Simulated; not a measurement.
# Ni2Ag2Se2, a composed functional: a self-consistent calculation at fixed positions

Program: an electronic-structure code (development build), plane waves with its own PAW datasets. The cell is a known structure type with other elements put in, at an estimated volume. It was generated, and needn't be a real material.

## Input

Lengths are in Å, energies in eV and positions fractional. Keys for the starting density, mixing and convergence are left out.

```yaml
crystal:
  lattice:
    - [4.025046, 0.0, 0.0]
    - [0.0, 3.990727, 0.0]
    - [0.0, 0.0, 6.187098]
  atoms:
    - { symbol: Ni, position: [0.25, 0.75, 0.105], spin: 2.0 }
    - { symbol: Ni, position: [0.75, 0.25, 0.895], spin: -2.0 }
    - { symbol: Ag, position: [0.25, 0.25, 0.449] }
    - { symbol: Ag, position: [0.75, 0.75, 0.551] }
    - { symbol: Se, position: [0.25, 0.25, 0.873] }
    - { symbol: Se, position: [0.75, 0.75, 0.127] }
kpoints:
  mp_grid: { grid: [5, 5, 3], shift: [0, 0, 0] }
magnetization:
  spin_polarized: true
scf:
  occupations: { method: fermi_dirac }
hamiltonian:
  pseudopotentials: { kind: paw }
  xc:
    exchange: pbe
    correlation: pbe
    exx: { coeff: 0.195, omega: 0.138 }
basis:
  ecutwfc: 420
```

## Result

- Free energy: -37800.3141 eV per cell, -6300.0523 eV per atom (its zero depends on the PAW datasets)
- Energy extrapolated to zero smearing: -37800.2832 eV per cell
- Valence electrons: 106
- k-points at the start of the run: 18
- Spin: collinear
- Total spin moment of the cell: about -1.3 μB

Electrons near each atom are the smooth valence density's integral over a sphere (radii in Å: Ni 1.38, Ag 1.40, Se 1.40). The spheres may overlap, only waves up to 11 Å⁻¹ are summed, and the values aren't ionic charges. The spin moments are the program's own, from other spheres that don't overlap.

| Atom | Electrons | Spin moment, μB |
|---|---|---|
| Ni 1 | 18.56 | -0.49 |
| Ni 2 | 18.56 | -0.49 |
| Ag 3 | 17.96 | -0.01 |
| Ag 4 | 17.96 | -0.01 |
| Se 5 | 15.83 | -0.07 |
| Se 6 | 15.83 | -0.07 |

Long-wave Fourier components of the smooth valence density, as its integral over the cell times exp(-iG·r), in electrons:

| h k l | d, Å | Re | Im |
|---|---|---|---|
| 0 0 1 | 6.187 | 14.1 | 0.00 |
| 1 0 1 | 3.374 | -9.56 | 0.00 |
| 1 0 -1 | 3.374 | 9.56 | 0.00 |
| 0 1 1 | 3.354 | 25.7 | 0.00 |
| 0 1 -1 | 3.354 | -25.7 | 0.00 |
| 0 0 2 | 3.094 | 27.0 | 0.00 |
| 1 1 0 | 2.834 | -18.5 | 0.00 |
| 1 -1 0 | 2.834 | 18.5 | 0.00 |
| 1 1 1 | 2.576 | 27.5 | 0.00 |
| 1 1 -1 | 2.576 | 27.5 | 0.00 |
| 1 -1 1 | 2.576 | -27.5 | 0.00 |
| 1 -1 -1 | 2.576 | -27.5 | 0.00 |
| 1 0 2 | 2.453 | 7.79 | 0.00 |
| 1 0 -2 | 2.453 | -7.79 | 0.00 |

This state isn't known to be the ground state.
